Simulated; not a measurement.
# Ba2Fe2O6, r2SCAN: a self-consistent calculation at fixed positions

Program: an electronic-structure code (development build), plane waves with its own PAW datasets. The cell is a known structure type with other elements put in, at an estimated volume. It was generated, and needn't be a real material.

## Input

Lengths are in Å, energies in eV and positions fractional. Keys for the starting density, mixing and convergence are left out.

```yaml
crystal:
  lattice:
    - [-3.93846478, 0.0, 0.0]
    - [0.0, -5.61097231, 5.63016626]
    - [0.0, 2.80548616, 2.81508313]
  atoms:
    - { symbol: Ba, position: [0.0, 0.0, 0.0] }
    - { symbol: Ba, position: [0.0, 0.5, 0.0] }
    - { symbol: Fe, position: [0.5, 0.25715, 0.5143] }
    - { symbol: Fe, position: [0.5, 0.75715, 0.5143] }
    - { symbol: O, position: [0.0, 0.2445, 0.489] }
    - { symbol: O, position: [0.0, 0.7445, 0.489] }
    - { symbol: O, position: [0.5, 0.496115, 0.50443] }
    - { symbol: O, position: [0.5, 0.996115, 0.50443] }
    - { symbol: O, position: [0.5, 0.252215, 0.99223] }
    - { symbol: O, position: [0.5, 0.752215, 0.99223] }
kpoints:
  mp_grid: { grid: [5, 3, 5], shift: [0.5, 0.0, 0.0] }
magnetization:
  spin_polarized: true
scf:
  occupations: { method: fermi_dirac }
hamiltonian:
  pseudopotentials: { kind: paw }
  xc: r2scan
basis:
  ecutwfc: 500
```

## Result

- Free energy: -24318.5236 eV per cell, -2431.8524 eV per atom (its zero depends on the PAW datasets)
- Energy extrapolated to zero smearing: -24318.4998 eV per cell
- Valence electrons: 88
- k-points at the start of the run: 24
- Spin: collinear
- Total spin moment of the cell: about 8.0 μB

Electrons near each atom are the smooth valence density's integral over a sphere (radii in Å: Ba 1.40, Fe 1.40, O 0.95). The spheres may overlap, only waves up to 11 Å⁻¹ are summed, and the values aren't ionic charges. The spin moments are the program's own, from other spheres that don't overlap.

| Atom | Electrons | Spin moment, μB |
|---|---|---|
| Ba 1 | 7.45 | 0.01 |
| Ba 2 | 7.45 | 0.01 |
| Fe 3 | 16.11 | 3.24 |
| Fe 4 | 16.11 | 3.24 |
| O 5 | 5.68 | 0.12 |
| O 6 | 5.68 | 0.12 |
| O 7 | 5.68 | 0.15 |
| O 8 | 5.68 | 0.15 |
| O 9 | 5.68 | 0.14 |
| O 10 | 5.68 | 0.14 |

Long-wave Fourier components of the smooth valence density, as the integral over the cell of the density times exp(-iG·r), in electrons:

| h k l | d, Å | Re | Im |
|---|---|---|---|
| 0 0 1 | 3.974 | -25.0 | 2.38 |
| 0 2 0 | 3.974 | -25.0 | 2.38 |
| 1 0 0 | 3.938 | -25.1 | 0.00 |
| 0 2 1 | 2.815 | 18.4 | -3.08 |
| 0 2 -1 | 2.805 | 18.8 | 0.00 |
| 1 0 1 | 2.797 | 18.7 | -3.21 |
| 1 0 -1 | 2.797 | 18.7 | 3.21 |
| 1 2 0 | 2.797 | 18.7 | -3.21 |
| 1 -2 0 | 2.797 | 18.7 | 3.21 |
| 1 2 1 | 2.290 | 6.50 | 4.70 |
| 1 -2 -1 | 2.290 | 6.50 | -4.70 |
| 1 2 -1 | 2.285 | 6.18 | 0.00 |
| 1 -2 1 | 2.285 | 6.18 | 0.00 |
| 0 0 2 | 1.987 | 35.9 | -1.87 |

This state isn't known to be the ground state.
